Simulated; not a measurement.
# Nd2Pd2K2Tl6, r2SCAN: a self-consistent calculation at fixed positions

Program: an electronic-structure code (development build), plane waves with its own PAW datasets. The cell is a known structure type with other elements put in, at an estimated volume. It was generated, and needn't be a real material.

## Input

Lengths are in Å, energies in eV and positions fractional. Keys for the starting density, mixing and convergence are left out.

```yaml
crystal:
  lattice:
    - [0.0, 4.705806, 0.0]
    - [7.877191, -2.352903, 0.0]
    - [2.271598, 0.0, -8.495517]
  atoms:
    - { symbol: Nd, position: [0.65034, 0.30068, 0.92053] }
    - { symbol: Nd, position: [0.34966, 0.69932, 0.07947] }
    - { symbol: Pd, position: [0.00657, 0.01314, 0.22218] }
    - { symbol: Pd, position: [0.99343, 0.98686, 0.77782] }
    - { symbol: K, position: [0.35705, 0.7141, 0.56401] }
    - { symbol: K, position: [0.64295, 0.2859, 0.43599] }
    - { symbol: Tl, position: [0.8318, 0.6636, 0.8674] }
    - { symbol: Tl, position: [0.1682, 0.3364, 0.1326] }
    - { symbol: Tl, position: [0.4937, 0.9874, 0.8019] }
    - { symbol: Tl, position: [0.5063, 0.0126, 0.1981] }
    - { symbol: Tl, position: [0.1516, 0.3032, 0.7212] }
    - { symbol: Tl, position: [0.8484, 0.6968, 0.2788] }
kpoints:
  mp_grid: { grid: [4, 3, 2], shift: [0.0, 0.0, 0.5] }
magnetization:
  spin_polarized: false
scf:
  occupations: { method: fermi_dirac, width: 0.0355 }
  lower_state_search: standard
hamiltonian:
  pseudopotentials: { kind: paw }
  xc: r2scan
basis:
  ecutwfc: 500
```

## Result

- Free energy: -100487.6170 eV per cell, -8373.9681 eV per atom (its zero depends on the PAW datasets)
- Valence electrons: 160
- Spin: not polarised

Electrons near each atom are the smooth valence density's integral over a sphere (radii in Å: Nd 1.40, Pd 1.40, K 1.40, Tl 1.40). The spheres may overlap, only waves up to 11 Å⁻¹ are summed, and the values aren't ionic charges.

| Atom | Electrons |
|---|---|
| Nd 1 | 11.78 |
| Nd 2 | 11.78 |
| Pd 3 | 17.89 |
| Pd 4 | 17.89 |
| K 5 | 7.88 |
| K 6 | 7.88 |
| Tl 7 | 11.60 |
| Tl 8 | 11.60 |
| Tl 9 | 11.81 |
| Tl 10 | 11.81 |
| Tl 11 | 11.57 |
| Tl 12 | 11.57 |

Long-wave Fourier components of the smooth valence density, as its integral over the cell times exp(-iG·r), in electrons:

| h k l | d, Å | Re | Im |
|---|---|---|---|
| 0 0 1 | 8.495 | 32.2 | 0.00 |
| 0 1 0 | 7.610 | 25.7 | 0.00 |
| 0 1 1 | 6.575 | 10.1 | 0.00 |
| 0 1 -1 | 5.056 | -2.96 | 0.00 |
| 1 0 0 | 4.496 | 11.4 | 0.00 |
| 1 -1 0 | 4.496 | 11.4 | 0.00 |
| 0 0 2 | 4.248 | -42.0 | 0.00 |
| 0 1 2 | 4.199 | -39.8 | 0.00 |
| 1 0 1 | 4.105 | 0.46 | 0.00 |
| 1 -1 -1 | 4.105 | 0.46 | 0.00 |
| 0 2 1 | 3.865 | -3.73 | 0.00 |
| 1 0 -1 | 3.854 | 1.94 | 0.00 |
| 1 -1 1 | 3.854 | 1.96 | 0.00 |
| 0 2 0 | 3.805 | -1.60 | 0.00 |

This state isn't known to be the ground state.
